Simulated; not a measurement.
# CdSe, r2SCAN: a self-consistent calculation at fixed positions

Program: an electronic-structure code (development build), plane waves with its own PAW datasets. The cell is a known structure type with other elements put in, at an estimated volume. It was generated, and needn't be a real material.

## Input

Lengths are in Å, energies in eV and positions fractional. Keys for the starting density, mixing and convergence are left out.

```yaml
crystal:
  lattice:
    - [0.0, 3.060057, 3.060057]
    - [3.060057, 0.0, 3.060057]
    - [3.060057, 3.060057, 0.0]
  atoms:
    - { symbol: Cd, position: [0.0, 0.0, 0.0] }
    - { symbol: Se, position: [0.5, 0.5, 0.5] }
kpoints:
  mp_grid: { grid: [5, 5, 5], shift: [0.0, 0.0, 0.0] }
magnetization:
  spin_polarized: false
scf:
  occupations: { method: fermi_dirac }
  lower_state_search: "off"
hamiltonian:
  pseudopotentials: { kind: paw }
  xc: r2scan
basis:
  ecutwfc: 500
```

## Result

- Free energy: -13747.2141 eV per cell, -6873.6071 eV per atom (its zero depends on the PAW datasets)
- Energy extrapolated to zero smearing: -13747.2073 eV per cell
- Valence electrons: 36
- k-points at the start of the run: 10
- Spin: not polarised

Electrons near each atom are the smooth valence density's integral over a sphere (radii in Å: Cd 1.40, Se 1.40). The spheres may overlap, only waves up to 11 Å⁻¹ are summed, and the values aren't ionic charges.

| Atom | Electrons |
|---|---|
| Cd 1 | 18.39 |
| Se 2 | 14.86 |

Long-wave Fourier components of the smooth valence density, as its integral over the cell times exp(-iG·r), in electrons:

| h k l | d, Å | Re | Im |
|---|---|---|---|
| 0 0 1 | 3.533 | 2.73 | 0.00 |
| 0 1 0 | 3.533 | 2.73 | 0.00 |
| 1 0 0 | 3.533 | 2.73 | 0.00 |
| 1 1 1 | 3.533 | 2.73 | 0.00 |
| 0 1 1 | 3.060 | 24.6 | 0.00 |
| 1 0 1 | 3.060 | 24.6 | 0.00 |
| 1 1 0 | 3.060 | 24.6 | 0.00 |
| 0 1 -1 | 2.164 | 18.6 | 0.00 |
| 1 0 -1 | 2.164 | 18.6 | 0.00 |
| 1 1 2 | 2.164 | 18.6 | 0.00 |
| 1 -1 0 | 2.164 | 18.6 | 0.00 |
| 1 2 1 | 2.164 | 18.6 | 0.00 |
| 2 1 1 | 2.164 | 18.6 | 0.00 |
| 0 1 2 | 1.845 | 1.31 | 0.00 |

This state isn't known to be the ground state.
